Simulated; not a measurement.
# VF3K, r2SCAN0: a self-consistent calculation at fixed positions

Program: an electronic-structure code (development build), plane waves with its own PAW datasets. The cell matches entry 4344527 of the Crystallography Open Database, at 1.042 times its volume per atom.

## Input

Lengths are in Å, energies in eV and positions fractional. Keys for the starting density, mixing and convergence are left out.

```yaml
crystal:
  lattice:
    - [4.188197, 0.0, 0.0]
    - [0.0, 4.188197, 0.0]
    - [0.0, 0.0, 4.188197]
  atoms:
    - { symbol: V, position: [0.5, 0.5, 0.5], spin: 2.0 }
    - { symbol: F, position: [0.5, 0.5, 0.0] }
    - { symbol: F, position: [0.0, 0.5, 0.5] }
    - { symbol: F, position: [0.5, 0.0, 0.5] }
    - { symbol: K, position: [0.0, 0.0, 0.0] }
kpoints:
  mp_grid: { grid: [3, 3, 3], shift: [0, 0, 0] }
magnetization:
  spin_polarized: true
scf:
  occupations: { method: fermi_dirac }
hamiltonian:
  pseudopotentials: { kind: paw }
  xc: r2scan0
basis:
  ecutwfc: 500
```

## Result

The hybrid ran on the mesh above. Its free energy and density were then corrected to a 4×4×4 mesh, by adding the change that an r2SCAN run showed between the two meshes.

- Free energy: -6893.5473 eV per cell, -1378.7095 eV per atom (its zero depends on the PAW datasets)
- Valence electrons: 43
- k-points at the start of the run: 4
- Spin: collinear
- Total spin moment of the cell: about 3.0 μB

Electrons near each atom are the smooth valence density's integral over a sphere (radii in Å: V 1.40, F 0.96, K 1.40). The spheres may overlap, only waves up to 11 Å⁻¹ are summed, and the values aren't ionic charges. The spin moments are the program's own, from other spheres that don't overlap.

| Atom | Electrons | Spin moment, μB |
|---|---|---|
| V 1 | 12.17 | 2.32 |
| F 2 | 6.78 | 0.03 |
| F 3 | 6.78 | 0.03 |
| F 4 | 6.78 | 0.03 |
| K 5 | 7.81 | 0.00 |

Long-wave Fourier components of the smooth valence density, as its integral over the cell times exp(-iG·r), in electrons:

| h k l | d, Å | Re | Im |
|---|---|---|---|
| 0 0 1 | 4.188 | -9.91 | 0.00 |
| 0 1 0 | 4.188 | -9.91 | 0.00 |
| 1 0 0 | 4.188 | -9.91 | 0.00 |
| 0 1 1 | 2.962 | 7.77 | 0.00 |
| 0 1 -1 | 2.962 | 7.77 | 0.00 |
| 1 0 1 | 2.962 | 7.77 | 0.00 |
| 1 0 -1 | 2.962 | 7.77 | 0.00 |
| 1 1 0 | 2.962 | 7.77 | 0.00 |
| 1 -1 0 | 2.962 | 7.77 | 0.00 |
| 1 1 1 | 2.418 | 11.3 | 0.00 |
| 1 1 -1 | 2.418 | 11.3 | 0.00 |
| 1 -1 1 | 2.418 | 11.3 | 0.00 |
| 1 -1 -1 | 2.418 | 11.3 | 0.00 |
| 0 0 2 | 2.094 | 22.0 | 0.00 |

This state isn't known to be the ground state. A hybrid can settle in a wrong state on a partly filled d or f shell, so these values are doubtful.
